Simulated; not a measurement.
# BiKF6Cs2, a composed functional: a self-consistent calculation at fixed positions

Program: an electronic-structure code (development build), plane waves with its own PAW datasets. The cell is disordered. It was generated, and needn't be a real material.

## Input

Lengths are in Å, energies in eV and positions fractional. Keys for the starting density, mixing and convergence are left out.

```yaml
crystal:
  lattice:
    - [5.437976, -1.167941, 0.792832]
    - [1.543597, 6.427646, -0.742083]
    - [0.512305, 0.012431, 6.507742]
  atoms:
    - { symbol: Bi, position: [0.999212, 0.59903, 0.691185] }
    - { symbol: K, position: [0.777791, 0.014134, 0.571934] }
    - { symbol: F, position: [0.353045, 0.403272, 0.534597] }
    - { symbol: F, position: [0.074281, 0.109374, 0.830789] }
    - { symbol: F, position: [0.36799, 0.89667, 0.803278] }
    - { symbol: F, position: [0.249431, 0.956626, 0.589376] }
    - { symbol: F, position: [0.077384, 0.25301, 0.146525] }
    - { symbol: F, position: [0.709065, 0.728968, 0.993484] }
    - { symbol: Cs, position: [0.18086, 0.684012, 0.161792] }
    - { symbol: Cs, position: [0.585211, 0.192262, 0.122169] }
kpoints:
  mp_grid: { grid: [4, 3, 3], shift: [0.0, 0.5, 0.0] }
magnetization:
  spin_polarized: false
scf:
  occupations: { method: fermi_dirac }
  lower_state_search: "off"
hamiltonian:
  pseudopotentials: { kind: paw }
  xc: { exchange: r2scan, correlation: pbe }
basis:
  ecutwfc: 500
```

## Result

- Free energy: -30178.8471 eV per cell, -3017.8847 eV per atom (its zero depends on the PAW datasets)
- Energy extrapolated to zero smearing: -30178.7021 eV per cell
- Valence electrons: 84
- k-points at the start of the run: 19
- Spin: not polarised

Electrons near each atom are the smooth valence density's integral over a sphere (radii in Å: Bi 1.40, K 1.40, F 0.96, Cs 1.40). The spheres may overlap, only waves up to 11 Å⁻¹ are summed, and the values aren't ionic charges.

| Atom | Electrons |
|---|---|
| Bi 1 | 12.46 |
| K 2 | 7.84 |
| F 3 | 6.67 |
| F 4 | 6.60 |
| F 5 | 6.66 |
| F 6 | 6.62 |
| F 7 | 6.67 |
| F 8 | 6.69 |
| Cs 9 | 6.71 |
| Cs 10 | 6.71 |

Long-wave Fourier components of the smooth valence density, as its integral over the cell times exp(-iG·r), in electrons:

| h k l | d, Å | Re | Im |
|---|---|---|---|
| 0 1 0 | 6.622 | 7.61 | 4.07 |
| 0 0 1 | 6.345 | 1.33 | 16.6 |
| 1 0 0 | 5.483 | 12.0 | -12.0 |
| 0 1 -1 | 4.816 | 11.5 | -5.64 |
| 1 0 1 | 4.684 | 3.54 | 12.7 |
| 0 1 1 | 4.378 | -9.86 | 7.78 |
| 1 1 0 | 4.284 | -7.78 | 1.16 |
| 1 -1 0 | 4.165 | -2.92 | -0.02 |
| 1 -1 1 | 3.909 | 9.14 | -0.61 |
| 1 0 -1 | 3.763 | -3.36 | -0.44 |
| 1 1 1 | 3.744 | 1.48 | -18.6 |
| 1 1 -1 | 3.384 | -10.3 | -9.33 |
| 0 2 0 | 3.311 | 1.08 | -7.27 |
| 0 0 2 | 3.172 | 0.37 | -20.1 |

This state isn't known to be the ground state.
